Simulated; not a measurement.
# Ag4Nd4Y2As4Cu2, PBE: a self-consistent calculation at fixed positions

Program: an electronic-structure code (development build), plane waves with its own PAW datasets. The cell is a stack of two films. It was generated, and needn't be a real material.

## Input

Lengths are in Å, energies in eV and positions fractional. Keys for the starting density, mixing and convergence are left out.

```yaml
crystal:
  lattice:
    - [3.722386, -0.067532, 0.039038]
    - [-0.081193, 4.276568, -0.054778]
    - [0.219147, -0.255773, 23.076057]
  atoms:
    - { symbol: Ag, position: [0.867525, 0.732151, 0.070305] }
    - { symbol: Ag, position: [0.834169, 0.256228, 0.211573] }
    - { symbol: Ag, position: [0.865786, 0.790517, 0.350662] }
    - { symbol: Ag, position: [0.866327, 0.251728, 0.478147] }
    - { symbol: Nd, position: [0.352193, 0.229073, 0.07038] }
    - { symbol: Nd, position: [0.354857, 0.746212, 0.208976] }
    - { symbol: Nd, position: [0.360012, 0.255858, 0.34153] }
    - { symbol: Nd, position: [0.372726, 0.743152, 0.48057] }
    - { symbol: "Y", position: [0.456733, 0.42392, 0.71783] }
    - { symbol: "Y", position: [0.983464, 0.950541, 0.933997] }
    - { symbol: As, position: [0.980122, 0.448048, 0.629484] }
    - { symbol: As, position: [0.496721, 0.934413, 0.625502] }
    - { symbol: As, position: [0.976195, 0.938947, 0.76294] }
    - { symbol: As, position: [0.472662, 0.416924, 0.890109] }
    - { symbol: Cu, position: [0.989599, 0.426004, 0.826825] }
    - { symbol: Cu, position: [0.485483, 0.933269, 0.826859] }
kpoints:
  mp_grid: { grid: [5, 4, 1], shift: [0.0, 0.0, 0.5] }
magnetization:
  spin_polarized: false
scf:
  occupations: { method: fermi_dirac }
  lower_state_search: "off"
hamiltonian:
  pseudopotentials: { kind: paw }
  xc: pbe
basis:
  ecutwfc: 420
```

## Result

- Free energy: -100054.7631 eV per cell, -6253.4227 eV per atom (its zero depends on the PAW datasets)
- Energy extrapolated to zero smearing: -100053.4874 eV per cell
- Valence electrons: 252
- k-points at the start of the run: 11
- Spin: not polarised

Electrons near each atom are the smooth valence density's integral over a sphere (radii in Å: Ag 1.40, Nd 1.40, Y 1.40, As 1.40, Cu 1.40). The spheres may overlap, only waves up to 11 Å⁻¹ are summed, and the values aren't ionic charges.

| Atom | Electrons |
|---|---|
| Ag 1 | 18.23 |
| Ag 2 | 18.23 |
| Ag 3 | 18.23 |
| Ag 4 | 18.20 |
| Nd 5 | 11.62 |
| Nd 6 | 11.62 |
| Nd 7 | 11.63 |
| Nd 8 | 11.60 |
| Y 9 | 9.00 |
| Y 10 | 8.83 |
| As 11 | 14.00 |
| As 12 | 13.87 |
| As 13 | 14.29 |
| As 14 | 14.32 |
| Cu 15 | 18.76 |
| Cu 16 | 18.77 |

Long-wave Fourier components of the smooth valence density, as its integral over the cell times exp(-iG·r), in electrons:

| h k l | d, Å | Re | Im |
|---|---|---|---|
| 0 0 1 | 23.067 | 3.77 | 17.5 |
| 0 0 2 | 11.534 | -24.4 | 20.0 |
| 0 0 3 | 7.689 | -28.7 | -11.8 |
| 0 0 4 | 5.767 | -20.6 | -23.5 |
| 0 0 5 | 4.614 | 7.75 | -44.8 |
| 0 1 0 | 4.274 | 2.73 | -2.88 |
| 0 1 -1 | 4.220 | -3.23 | 4.90 |
| 0 1 1 | 4.185 | -0.03 | 2.95 |
| 0 1 -2 | 4.038 | -5.40 | -1.26 |
| 0 1 2 | 3.977 | -1.44 | 5.87 |
| 0 0 6 | 3.845 | 22.5 | -4.97 |
| 0 1 -3 | 3.773 | -11.5 | 26.8 |
| 1 0 0 | 3.720 | 15.4 | 18.8 |
| 0 1 3 | 3.699 | 18.9 | 8.74 |

This state isn't known to be the ground state.
